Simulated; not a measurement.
# Sb2P6, PBE: a self-consistent calculation at fixed positions

Program: an electronic-structure code (development build), plane waves with its own PAW datasets. The cell is a known structure type with other elements put in, at an estimated volume. It was generated, and needn't be a real material.

## Input

Lengths are in Å, energies in eV and positions fractional. Keys for the starting density, mixing and convergence are left out.

```yaml
crystal:
  lattice:
    - [2.712807, 4.088392, 0.0]
    - [2.712807, -4.088392, 0.0]
    - [0.0, 0.0, -7.957568]
  atoms:
    - { symbol: Sb, position: [0.2138, 0.7862, 0.75] }
    - { symbol: Sb, position: [0.7862, 0.2138, 0.25] }
    - { symbol: P, position: [0.6004, 0.7056, 0.75] }
    - { symbol: P, position: [0.7056, 0.6004, 0.25] }
    - { symbol: P, position: [0.0338, 0.4458, 0.9315] }
    - { symbol: P, position: [0.0338, 0.4458, 0.5685] }
    - { symbol: P, position: [0.4458, 0.0338, 0.0685] }
    - { symbol: P, position: [0.4458, 0.0338, 0.4315] }
kpoints:
  mp_grid: { grid: [4, 4, 3], shift: [0.5, 0.5, 0.5] }
magnetization:
  spin_polarized: false
scf:
  occupations: { method: fermi_dirac }
  lower_state_search: "off"
hamiltonian:
  pseudopotentials: { kind: paw }
  xc: pbe
basis:
  ecutwfc: 420
```

## Result

- Free energy: -17486.0110 eV per cell, -2185.7514 eV per atom (its zero depends on the PAW datasets)
- Energy extrapolated to zero smearing: -17485.9135 eV per cell
- Valence electrons: 60
- k-points at the start of the run: 12
- Spin: not polarised

Electrons near each atom are the smooth valence density's integral over a sphere (radii in Å: Sb 1.40, P 1.39). The spheres may overlap, only waves up to 11 Å⁻¹ are summed, and the values aren't ionic charges.

| Atom | Electrons |
|---|---|
| Sb 1 | 14.10 |
| Sb 2 | 14.10 |
| P 3 | 4.60 |
| P 4 | 4.60 |
| P 5 | 4.55 |
| P 6 | 4.55 |
| P 7 | 4.55 |
| P 8 | 4.55 |

Long-wave Fourier components of the smooth valence density, as its integral over the cell times exp(-iG·r), in electrons:

| h k l | d, Å | Re | Im |
|---|---|---|---|
| 1 0 0 | 4.521 | 1.93 | 1.44 |
| 0 1 0 | 4.521 | 1.93 | 1.44 |
| 1 -1 0 | 4.088 | -24.7 | 0.00 |
| 0 0 2 | 3.979 | -19.8 | 0.00 |
| 0 1 1 | 3.931 | -21.5 | -2.94 |
| 0 1 -1 | 3.931 | 21.5 | 2.94 |
| 1 0 1 | 3.931 | 21.5 | 2.94 |
| 1 0 -1 | 3.931 | -21.5 | -2.94 |
| 1 -1 1 | 3.636 | 3.75 | 0.00 |
| 1 -1 -1 | 3.636 | -3.75 | 0.00 |
| 1 0 2 | 2.987 | -2.02 | -3.87 |
| 1 0 -2 | 2.987 | -2.02 | -3.87 |
| 0 1 2 | 2.987 | -2.02 | -3.87 |
| 0 1 -2 | 2.987 | -2.02 | -3.87 |

This state isn't known to be the ground state.
